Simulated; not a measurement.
# O4Bi2K2, r2SCAN: a self-consistent calculation at fixed positions

Program: an electronic-structure code (development build), plane waves with its own PAW datasets. The cell is strained, with displaced atoms. It was generated, and needn't be a real material.

## Input

Lengths are in Å, energies in eV and positions fractional. Keys for the starting density, mixing and convergence are left out.

```yaml
crystal:
  lattice:
    - [3.932749, 3.793912, 0.040029]
    - [3.974267, -3.835052, 0.006119]
    - [3.42335, -0.038991, -5.039864]
  atoms:
    - { symbol: O, position: [0.534279, 0.901924, 0.747724] }
    - { symbol: O, position: [0.087141, 0.460887, 0.770821] }
    - { symbol: O, position: [0.454916, 0.096702, 0.268529] }
    - { symbol: O, position: [0.914018, 0.529153, 0.223538] }
    - { symbol: Bi, position: [0.136895, 0.830219, 0.765235] }
    - { symbol: Bi, position: [0.846596, 0.135509, 0.258121] }
    - { symbol: K, position: [0.63431, 0.39153, 0.722338] }
    - { symbol: K, position: [0.375178, 0.615083, 0.250278] }
kpoints:
  mp_grid: { grid: [4, 4, 4], shift: [0.5, 0.0, 0.0] }
magnetization:
  spin_polarized: false
scf:
  occupations: { method: fermi_dirac }
  lower_state_search: "off"
hamiltonian:
  pseudopotentials: { kind: paw }
  xc: r2scan
basis:
  ecutwfc: 500
```

## Result

- Free energy: -30181.8001 eV per cell, -3772.7250 eV per atom (its zero depends on the PAW datasets)
- Energy extrapolated to zero smearing: -30181.8001 eV per cell
- Valence electrons: 72
- k-points at the start of the run: 32
- Spin: not polarised

Electrons near each atom are the smooth valence density's integral over a sphere (radii in Å: O 0.95, Bi 1.40, K 1.40). The spheres may overlap, only waves up to 11 Å⁻¹ are summed, and the values aren't ionic charges.

| Atom | Electrons |
|---|---|
| O 1 | 5.60 |
| O 2 | 5.65 |
| O 3 | 5.59 |
| O 4 | 5.64 |
| Bi 5 | 12.79 |
| Bi 6 | 12.72 |
| K 7 | 7.90 |
| K 8 | 7.91 |

Long-wave Fourier components of the smooth valence density, as the integral over the cell of the density times exp(-iG·r), in electrons:

| h k l | d, Å | Re | Im |
|---|---|---|---|
| 0 0 1 | 5.060 | 0.21 | -0.06 |
| 0 1 0 | 4.987 | 0.52 | 1.31 |
| 1 0 0 | 4.967 | 2.94 | 0.57 |
| 0 1 1 | 4.699 | -14.1 | 0.40 |
| 1 0 1 | 4.636 | 13.4 | -0.72 |
| 1 1 1 | 3.929 | -0.63 | -0.32 |
| 1 -1 0 | 3.814 | -19.1 | 0.35 |
| 1 1 0 | 3.283 | 9.41 | 1.55 |
| 1 -1 -1 | 3.058 | -13.1 | 1.01 |
| 1 -1 1 | 3.033 | 11.3 | -0.89 |
| 1 0 -1 | 2.979 | -4.87 | -2.10 |
| 0 1 -1 | 2.971 | 8.41 | 3.12 |
| 1 1 2 | 2.950 | -10.2 | -1.44 |
| 0 1 2 | 2.790 | -0.76 | 2.44 |

This state isn't known to be the ground state.
